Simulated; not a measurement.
# Fe2Nb2O8, r2SCAN +U: a self-consistent calculation at fixed positions

Program: an electronic-structure code (development build), plane waves with its own PAW datasets. The cell is a slab in vacuum. It was generated, and needn't be a real material.

## Input

Lengths are in Å, energies in eV and positions fractional. Keys for the starting density, mixing and convergence are left out.

```yaml
crystal:
  lattice:
    - [6.64999, 0.0, 0.0]
    - [1.887593, -6.234964, 0.0]
    - [0.0, 0.0, 19.63127628]
  atoms:
    - { symbol: Fe, position: [0.242175, 0.253777, 0.53838253] }
    - { symbol: Fe, position: [0.821274, 0.56121, 0.46639667] }
    - { symbol: Nb, position: [0.808132, 0.083198, 0.51900423] }
    - { symbol: Nb, position: [0.239095, 0.728665, 0.48218453] }
    - { symbol: O, position: [0.898655, 0.377424, 0.5514548] }
    - { symbol: O, position: [0.159591, 0.439313, 0.45268684] }
    - { symbol: O, position: [0.256897, 0.564231, 0.56701745] }
    - { symbol: O, position: [0.80797, 0.245449, 0.43298255] }
    - { symbol: O, position: [0.15401, 0.01086, 0.51093233] }
    - { symbol: O, position: [0.892601, 0.803772, 0.4922371] }
    - { symbol: O, position: [0.52687, 0.158441, 0.52515707] }
    - { symbol: O, position: [0.529643, 0.661418, 0.4733927] }
kpoints:
  mp_grid: { grid: [3, 3, 1], shift: [0.0, 0.0, 0.0] }
magnetization:
  spin_polarized: false
scf:
  occupations: { method: fermi_dirac, width: 0.0307 }
  lower_state_search: "off"
hamiltonian:
  pseudopotentials: { kind: paw }
  xc: r2scan
  hubbard:
    projectors: all-electron-ortho-atomic
    sites:
      - { species: Fe, l: d, u_eff: 1.75 }
      - { species: Nb, l: d, u_eff: 2.15 }
      - { species: O, l: p, u_eff: 5.83 }
efield:
  axis: 3
  dipole_correction: true
  amplitude: 0.024
basis:
  ecutwfc: 500
```

## Result

- Free energy: -22616.3401 eV per cell, -1884.6950 eV per atom (its zero depends on the PAW datasets)
- Energy extrapolated to zero smearing: -22616.3297 eV per cell
- Valence electrons: 106
- k-points at the start of the run: 5
- Spin: not polarised

Electrons near each atom are the smooth valence density's integral over a sphere (radii in Å: Fe 1.40, Nb 1.40, O 0.95). The spheres may overlap, only waves up to 11 Å⁻¹ are summed, and the values aren't ionic charges.

| Atom | Electrons |
|---|---|
| Fe 1 | 15.74 |
| Fe 2 | 15.80 |
| Nb 3 | 11.86 |
| Nb 4 | 11.69 |
| O 5 | 5.61 |
| O 6 | 5.64 |
| O 7 | 5.64 |
| O 8 | 5.62 |
| O 9 | 5.93 |
| O 10 | 5.98 |
| O 11 | 5.88 |
| O 12 | 5.82 |

Eigenvalues of the Hubbard occupation matrices (for one spin):

- Fe 1 3d: 0.20 0.24 0.66 0.99 0.99
- Fe 2 3d: 0.24 0.26 0.58 0.99 0.99
- Nb 3 4d: 0.20 0.25 0.26 0.32 0.33
- Nb 4 4d: 0.20 0.25 0.26 0.32 0.33
- O 5 2p: 0.77 0.86 0.88
- O 6 2p: 0.79 0.86 0.87
- O 7 2p: 0.76 0.83 0.86
- O 8 2p: 0.75 0.82 0.88
- O 9 2p: 0.81 0.87 0.87
- O 10 2p: 0.81 0.86 0.87
- O 11 2p: 0.79 0.83 0.87
- O 12 2p: 0.79 0.83 0.88

Long-wave Fourier components of the smooth valence density, as its integral over the cell times exp(-iG·r), in electrons:

| h k l | d, Å | Re | Im |
|---|---|---|---|
| 0 0 1 | 19.631 | -102 | 0.75 |
| 0 0 2 | 9.816 | 90.9 | -1.36 |
| 0 0 3 | 6.544 | -74.6 | 1.70 |
| 1 0 0 | 6.365 | 17.3 | -2.97 |
| 0 1 0 | 6.235 | -13.3 | -8.67 |
| 1 0 1 | 6.054 | -10.1 | 1.70 |
| 1 0 -1 | 6.054 | -22.9 | 3.86 |
| 0 1 1 | 5.942 | 17.1 | 10.7 |
| 0 1 -1 | 5.942 | 6.92 | 4.78 |
| 1 0 2 | 5.340 | 2.58 | -0.22 |
| 1 0 -2 | 5.340 | 26.2 | -4.22 |
| 1 1 0 | 5.285 | -3.87 | -0.28 |
| 0 1 2 | 5.263 | -18.7 | -11.2 |
| 0 1 -2 | 5.263 | 1.69 | 0.91 |

This state isn't known to be the ground state.
